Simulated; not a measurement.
# Os2Si2Y, LDA: a self-consistent calculation at fixed positions

Program: an electronic-structure code (development build), plane waves with its own PAW datasets. The cell is a known structure type with other elements put in, then strained and with its atoms displaced. It was generated, and needn't be a real material.

## Input

Lengths are in Å, energies in eV and positions fractional. Keys for the starting density, mixing and convergence are left out.

```yaml
crystal:
  lattice:
    - [0.118943, 3.914603, -0.009369]
    - [4.157536, 0.118943, 0.039986]
    - [2.090957, 2.027852, -4.692002]
  atoms:
    - { symbol: Os, position: [0.749128, 0.258231, 0.495712] }
    - { symbol: Os, position: [0.25486, 0.758153, 0.509686] }
    - { symbol: Si, position: [0.367294, 0.376961, 0.24882] }
    - { symbol: Si, position: [0.614893, 0.639135, 0.749441] }
    - { symbol: "Y", position: [0.993942, 0.998375, 0.994941] }
kpoints:
  mp_grid: { grid: [5, 5, 4], shift: [0.0, 0.5, 0.5] }
magnetization:
  spin_polarized: false
scf:
  occupations: { method: gaussian, width: 0.0202 }
  lower_state_search: "off"
hamiltonian:
  pseudopotentials: { kind: paw }
  xc: lda
basis:
  ecutwfc: 420
```

## Result

- Free energy: -27203.0283 eV per cell, -5440.6057 eV per atom (its zero depends on the PAW datasets)
- Energy extrapolated to zero smearing: -27203.0283 eV per cell
- Valence electrons: 51
- k-points at the start of the run: 50
- Spin: not polarised

Electrons near each atom are the smooth valence density's integral over a sphere (radii in Å: Os 1.40, Si 1.40, Y 1.40). The spheres may overlap, only waves up to 11 Å⁻¹ are summed, and the values aren't ionic charges.

| Atom | Electrons |
|---|---|
| Os 1 | 15.40 |
| Os 2 | 15.42 |
| Si 3 | 4.45 |
| Si 4 | 4.55 |
| Y 5 | 9.03 |

Long-wave Fourier components of the smooth valence density, as its integral over the cell times exp(-iG·r), in electrons:

| h k l | d, Å | Re | Im |
|---|---|---|---|
| 0 0 1 | 4.707 | -17.4 | 0.69 |
| 0 1 0 | 3.827 | 4.18 | 0.21 |
| 0 1 1 | 3.771 | 2.97 | 0.47 |
| 1 0 1 | 3.618 | 5.37 | 0.26 |
| 1 0 0 | 3.603 | 3.60 | 0.11 |
| 1 1 1 | 2.934 | -10.5 | 1.91 |
| 1 -1 0 | 2.766 | -10.2 | -0.31 |
| 0 1 -1 | 2.527 | 5.82 | -0.17 |
| 1 1 0 | 2.501 | 18.7 | -0.76 |
| 0 1 2 | 2.480 | 6.16 | 0.15 |
| 1 1 2 | 2.479 | 18.4 | -0.97 |
| 1 0 2 | 2.454 | 3.24 | 0.54 |
| 1 0 -1 | 2.440 | 4.34 | 0.07 |
| 1 -1 1 | 2.403 | 17.6 | 0.51 |

This state isn't known to be the ground state.
